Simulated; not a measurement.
# Ba2S6Ti2, r2SCAN: a self-consistent calculation at fixed positions

Program: an electronic-structure code (development build), plane waves with its own PAW datasets. The cell is strained, with displaced atoms. It was generated, and needn't be a real material. It carries a charge of -1 e.

## Input

Lengths are in Å, energies in eV and positions fractional. Keys for the starting density, mixing and convergence are left out.

```yaml
crystal:
  lattice:
    - [6.772938, 0.079472, 0.152361]
    - [-3.317644, 6.012579, -0.114872]
    - [0.130266, -0.038198, 5.715227]
  atoms:
    - { symbol: Ba, position: [0.696812, 0.338148, 0.237239] }
    - { symbol: Ba, position: [0.346494, 0.695118, 0.745036] }
    - { symbol: S, position: [0.159099, 0.82104, 0.247864] }
    - { symbol: S, position: [0.33551, 0.164557, 0.735453] }
    - { symbol: S, position: [0.181776, 0.334649, 0.251105] }
    - { symbol: S, position: [0.824433, 0.159209, 0.756707] }
    - { symbol: S, position: [0.634227, 0.823913, 0.251946] }
    - { symbol: S, position: [0.824796, 0.647404, 0.756579] }
    - { symbol: Ti, position: [0.983055, 0.978138, 0.474688] }
    - { symbol: Ti, position: [0.984022, 0.988514, 0.991761] }
kpoints:
  mp_grid: { grid: [3, 3, 3], shift: [0.5, 0.0, 0.0] }
magnetization:
  spin_polarized: false
scf:
  occupations: { method: fermi_dirac }
  lower_state_search: "off"
hamiltonian:
  pseudopotentials: { kind: paw }
  xc: r2scan
total_charge: -1
basis:
  ecutwfc: 500
```

## Result

- Free energy: -22383.2587 eV per cell, -2238.3259 eV per atom (its zero depends on the PAW datasets)
- Energy extrapolated to zero smearing: -22383.2310 eV per cell
- Valence electrons: 81
- k-points at the start of the run: 14
- Spin: not polarised

Electrons near each atom are the smooth valence density's integral over a sphere (radii in Å: Ba 1.40, S 1.32, Ti 1.40). The spheres may overlap, only waves up to 11 Å⁻¹ are summed, and the values aren't ionic charges.

| Atom | Electrons |
|---|---|
| Ba 1 | 7.33 |
| Ba 2 | 7.33 |
| S 3 | 5.48 |
| S 4 | 5.37 |
| S 5 | 5.37 |
| S 6 | 5.45 |
| S 7 | 5.42 |
| S 8 | 5.41 |
| Ti 9 | 11.03 |
| Ti 10 | 10.99 |

Long-wave Fourier components of the smooth valence density, as the integral over the cell of the density times exp(-iG·r), in electrons:

| h k l | d, Å | Re | Im |
|---|---|---|---|
| 0 1 0 | 6.051 | 18.3 | 2.92 |
| 1 0 0 | 5.966 | 17.3 | 2.58 |
| 1 -1 0 | 5.847 | 15.9 | 0.15 |
| 0 0 1 | 5.710 | 0.39 | -1.03 |
| 1 0 1 | 4.196 | 2.29 | -0.83 |
| 1 -1 1 | 4.183 | -1.59 | -0.49 |
| 0 1 -1 | 4.182 | 1.89 | -1.17 |
| 0 1 1 | 4.125 | -2.23 | -0.36 |
| 1 0 -1 | 4.058 | -1.27 | 2.93 |
| 1 -1 -1 | 3.995 | 0.84 | 1.01 |
| 1 1 0 | 3.501 | 17.5 | 0.92 |
| 1 -2 0 | 3.429 | 17.4 | 0.42 |
| 2 -1 0 | 3.383 | 17.3 | -1.63 |
| 0 2 0 | 3.025 | 2.19 | 3.13 |

This state isn't known to be the ground state.
